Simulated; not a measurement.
# Tl, a composed functional: a self-consistent calculation at fixed positions

Program: an electronic-structure code (development build), plane waves with its own PAW datasets. The system is an isolated atom, molecule or cluster in a periodic box.

## Input

Lengths are in Å, energies in eV and positions fractional. Keys for the starting density, mixing and convergence are left out.

```yaml
crystal:
  lattice:
    - [10.813798, 0.0, 0.0]
    - [0.0, 10.231802, 0.0]
    - [0.0, 0.0, 10.241339]
  atoms:
    - { symbol: Tl, position: [0.727824, 0.451689, 0.878031] }
kpoints:
  mp_grid: { grid: [1, 1, 1], shift: [0.0, 0.0, 0.0] }
magnetization:
  spin_polarized: false
scf:
  occupations: { method: fermi_dirac, width: 0.1432 }
  lower_state_search: "off"
hamiltonian:
  pseudopotentials: { kind: paw }
  xc: { exchange: r2scan, correlation: pbesol }
basis:
  ecutwfc: 500
```

## Result

- Free energy: -11470.4992 eV per cell, -11470.4992 eV per atom (its zero depends on the PAW datasets)
- Energy extrapolated to zero smearing: -11470.3059 eV per cell
- Valence electrons: 13
- k-points at the start of the run: 1
- Spin: not polarised

Electrons near each atom are the smooth valence density's integral over a sphere (radii in Å: Tl 1.40). The spheres may overlap, only waves up to 11 Å⁻¹ are summed, and the values aren't ionic charges.

| Atom | Electrons |
|---|---|
| Tl 1 | 11.15 |

Long-wave Fourier components of the smooth valence density, as its integral over the cell times exp(-iG·r), in electrons:

| h k l | d, Å | Re | Im |
|---|---|---|---|
| 1 0 0 | 10.814 | -1.70 | 12.1 |
| 0 0 1 | 10.241 | 8.75 | 8.43 |
| 0 1 0 | 10.232 | -11.6 | -3.63 |
| 1 0 1 | 7.436 | -9.03 | 7.08 |
| 1 0 -1 | 7.436 | 6.73 | 9.29 |
| 1 1 0 | 7.432 | 4.92 | -10.4 |
| 1 -1 0 | 7.432 | -1.88 | -11.3 |
| 0 1 1 | 7.238 | -5.48 | -10.0 |
| 0 1 -1 | 7.238 | -10.2 | 5.09 |
| 1 1 1 | 6.015 | 10.1 | -3.82 |
| 1 1 -1 | 6.015 | -3.43 | -10.2 |
| 1 -1 1 | 6.015 | 6.12 | -8.90 |
| 1 -1 -1 | 6.015 | -8.66 | -6.45 |
| 2 0 0 | 5.407 | -9.96 | -2.85 |

This state isn't known to be the ground state.
